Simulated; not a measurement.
# KMgF3, PBE: a self-consistent calculation at fixed positions

Program: an electronic-structure code (development build), plane waves with its own PAW datasets. The cell matches entry 9006363 of the Crystallography Open Database, at 1.012 times its volume per atom.

## Input

Lengths are in Å, energies in eV and positions fractional. Keys for the starting density, mixing and convergence are left out.

```yaml
crystal:
  lattice:
    - [4.00234, 0.0, 0.0]
    - [0.0, 4.00234, 0.0]
    - [0.0, 0.0, 4.00234]
  atoms:
    - { symbol: K, position: [0.5, 0.5, 0.5] }
    - { symbol: Mg, position: [0.0, 0.0, 0.0] }
    - { symbol: F, position: [0.5, 0.0, 0.0] }
    - { symbol: F, position: [0.0, 0.5, 0.0] }
    - { symbol: F, position: [0.0, 0.0, 0.5] }
kpoints:
  mp_grid: { grid: [5, 5, 5], shift: [0.5, 0.5, 0.5] }
magnetization:
  spin_polarized: false
scf:
  occupations: { method: fermi_dirac, width: 0.0196 }
  lower_state_search: "off"
hamiltonian:
  pseudopotentials: { kind: paw }
  xc: pbe
basis:
  ecutwfc: 420
```

## Result

- Free energy: -5894.7161 eV per cell, -1178.9432 eV per atom (its zero depends on the PAW datasets)
- Energy extrapolated to zero smearing: -5894.7161 eV per cell
- Valence electrons: 40
- k-points at the start of the run: 10
- Spin: not polarised

Electrons near each atom are the smooth valence density's integral over a sphere (radii in Å: K 1.40, Mg 1.40, F 0.96). The spheres may overlap, only waves up to 11 Å⁻¹ are summed, and the values aren't ionic charges.

| Atom | Electrons |
|---|---|
| K 1 | 7.84 |
| Mg 2 | 9.84 |
| F 3 | 6.76 |
| F 4 | 6.76 |
| F 5 | 6.76 |

Long-wave Fourier components of the smooth valence density, as its integral over the cell times exp(-iG·r), in electrons:

| h k l | d, Å | Re | Im |
|---|---|---|---|
| 0 0 1 | 4.002 | 7.82 | 0.00 |
| 0 1 0 | 4.002 | 7.82 | 0.00 |
| 1 0 0 | 4.002 | 7.82 | 0.00 |
| 0 1 1 | 2.830 | 6.32 | 0.00 |
| 0 1 -1 | 2.830 | 6.32 | 0.00 |
| 1 0 1 | 2.830 | 6.32 | 0.00 |
| 1 0 -1 | 2.830 | 6.32 | 0.00 |
| 1 1 0 | 2.830 | 6.32 | 0.00 |
| 1 -1 0 | 2.830 | 6.32 | 0.00 |
| 1 1 1 | 2.311 | -11.3 | 0.00 |
| 1 1 -1 | 2.311 | -11.3 | 0.00 |
| 1 -1 1 | 2.311 | -11.3 | 0.00 |
| 1 -1 -1 | 2.311 | -11.3 | 0.00 |
| 0 0 2 | 2.001 | 20.8 | 0.00 |

This state isn't known to be the ground state.
